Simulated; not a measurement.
# CuO2Ca2Br2, r2SCAN: a self-consistent calculation at fixed positions

Program: an electronic-structure code (development build), plane waves with its own PAW datasets. The cell is strained, with displaced atoms. It was generated, and needn't be a real material.

## Input

Lengths are in Å, energies in eV and positions fractional. Keys for the starting density, mixing and convergence are left out.

```yaml
crystal:
  lattice:
    - [0.065209, 3.627725, 0.047615]
    - [3.778047, 0.065209, -0.040405]
    - [2.011635, 1.7404, -8.813971]
  atoms:
    - { symbol: Cu, position: [0.015728, 0.971081, 0.004906] }
    - { symbol: O, position: [0.474456, 0.013557, 0.9962] }
    - { symbol: O, position: [0.9939, 0.539147, 0.990319] }
    - { symbol: Ca, position: [0.409897, 0.392398, 0.187991] }
    - { symbol: Ca, position: [0.563529, 0.600193, 0.816931] }
    - { symbol: Br, position: [0.149018, 0.164483, 0.659584] }
    - { symbol: Br, position: [0.830999, 0.817026, 0.327101] }
kpoints:
  mp_grid: { grid: [5, 5, 2], shift: [0.0, 0.5, 0.5] }
magnetization:
  spin_polarized: false
scf:
  occupations: { method: gaussian, width: 0.0911 }
  lower_state_search: "off"
hamiltonian:
  pseudopotentials: { kind: paw }
  xc: r2scan
basis:
  ecutwfc: 500
```

## Result

- Free energy: -17005.8075 eV per cell, -2429.4011 eV per atom (its zero depends on the PAW datasets)
- Energy extrapolated to zero smearing: -17005.8054 eV per cell
- Valence electrons: 65
- k-points at the start of the run: 25
- Spin: not polarised

Electrons near each atom are the smooth valence density's integral over a sphere (radii in Å: Cu 1.40, O 0.95, Ca 1.40, Br 1.40). The spheres may overlap, only waves up to 11 Å⁻¹ are summed, and the values aren't ionic charges.

| Atom | Electrons |
|---|---|
| Cu 1 | 20.43 |
| O 2 | 5.87 |
| O 3 | 5.85 |
| Ca 4 | 8.53 |
| Ca 5 | 8.57 |
| Br 6 | 6.21 |
| Br 7 | 6.23 |

Long-wave Fourier components of the smooth valence density, as its integral over the cell times exp(-iG·r), in electrons:

| h k l | d, Å | Re | Im |
|---|---|---|---|
| 0 0 1 | 8.814 | 30.8 | -0.40 |
| 0 0 2 | 4.407 | 12.6 | -0.22 |
| 0 1 1 | 3.708 | 8.43 | 3.32 |
| 0 1 0 | 3.676 | 8.83 | 3.60 |
| 1 0 0 | 3.569 | 8.30 | -2.83 |
| 1 0 1 | 3.533 | 8.96 | -2.73 |
| 0 1 2 | 3.208 | 9.53 | 1.21 |
| 0 1 -1 | 3.146 | 11.1 | 4.04 |
| 1 0 -1 | 3.121 | 9.31 | -1.77 |
| 1 0 2 | 3.050 | 11.6 | -3.29 |
| 0 0 3 | 2.938 | 18.2 | 1.00 |
| 1 1 1 | 2.663 | 19.9 | 2.56 |
| 0 1 3 | 2.605 | 24.8 | 1.51 |
| 1 -1 0 | 2.570 | 18.7 | -5.26 |

This state isn't known to be the ground state.
